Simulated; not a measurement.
# BaSnAg2S4, PBE: a self-consistent calculation at fixed positions

Program: an electronic-structure code (development build), plane waves with its own PAW datasets. The cell is strained, with displaced atoms. It was generated, and needn't be a real material.

## Input

Lengths are in Å, energies in eV and positions fractional. Keys for the starting density, mixing and convergence are left out.

```yaml
crystal:
  lattice:
    - [-3.42549, 3.731367, 3.291412]
    - [3.453456, -3.87854, 3.494784]
    - [3.845785, 4.247573, -3.465705]
  atoms:
    - { symbol: Ba, position: [0.054215, 0.009469, 0.998217] }
    - { symbol: Sn, position: [0.517654, 0.998915, 0.447389] }
    - { symbol: Ag, position: [0.20472, 0.533059, 0.722919] }
    - { symbol: Ag, position: [0.740836, 0.500677, 0.286306] }
    - { symbol: S, position: [0.507908, 0.391596, 0.495459] }
    - { symbol: S, position: [0.861349, 0.984881, 0.507637] }
    - { symbol: S, position: [0.520981, 0.008154, 0.843877] }
    - { symbol: S, position: [0.129733, 0.568674, 0.139298] }
kpoints:
  mp_grid: { grid: [4, 4, 3], shift: [0.5, 0.5, 0.0] }
magnetization:
  spin_polarized: false
scf:
  occupations: { method: cold, width: 0.0108 }
  lower_state_search: "off"
hamiltonian:
  pseudopotentials: { kind: paw }
  xc: pbe
basis:
  ecutwfc: 420
```

## Result

- Free energy: -30767.1425 eV per cell, -3845.8928 eV per atom (its zero depends on the PAW datasets)
- Energy extrapolated to zero smearing: -30767.1425 eV per cell
- Valence electrons: 86
- k-points at the start of the run: 24
- Spin: not polarised

Electrons near each atom are the smooth valence density's integral over a sphere (radii in Å: Ba 1.40, Sn 1.40, Ag 1.40, S 1.32). The spheres may overlap, only waves up to 11 Å⁻¹ are summed, and the values aren't ionic charges.

| Atom | Electrons |
|---|---|
| Ba 1 | 7.37 |
| Sn 2 | 12.64 |
| Ag 3 | 17.93 |
| Ag 4 | 18.12 |
| S 5 | 5.45 |
| S 6 | 5.65 |
| S 7 | 5.30 |
| S 8 | 5.31 |

Long-wave Fourier components of the smooth valence density, as the integral over the cell of the density times exp(-iG·r), in electrons:

| h k l | d, Å | Re | Im |
|---|---|---|---|
| 0 0 1 | 5.661 | -14.4 | -3.03 |
| 0 1 -1 | 5.273 | 2.99 | -1.54 |
| 1 -1 0 | 5.106 | -13.7 | -0.15 |
| 1 0 0 | 5.048 | -4.32 | 0.63 |
| 0 1 0 | 4.987 | -13.1 | 2.31 |
| 1 0 -1 | 4.930 | -11.3 | -12.9 |
| 1 -1 1 | 3.971 | -21.1 | -5.52 |
| 1 -1 -1 | 3.635 | 30.3 | 4.47 |
| 1 1 -1 | 3.390 | 30.1 | -3.30 |
| 0 1 -2 | 3.260 | 32.7 | -13.6 |
| 1 0 1 | 3.166 | 35.0 | -3.17 |
| 1 0 -2 | 3.080 | 6.38 | 13.4 |
| 0 1 1 | 3.059 | -1.55 | 3.38 |
| 1 -2 1 | 3.050 | 30.8 | 0.08 |

This state isn't known to be the ground state.
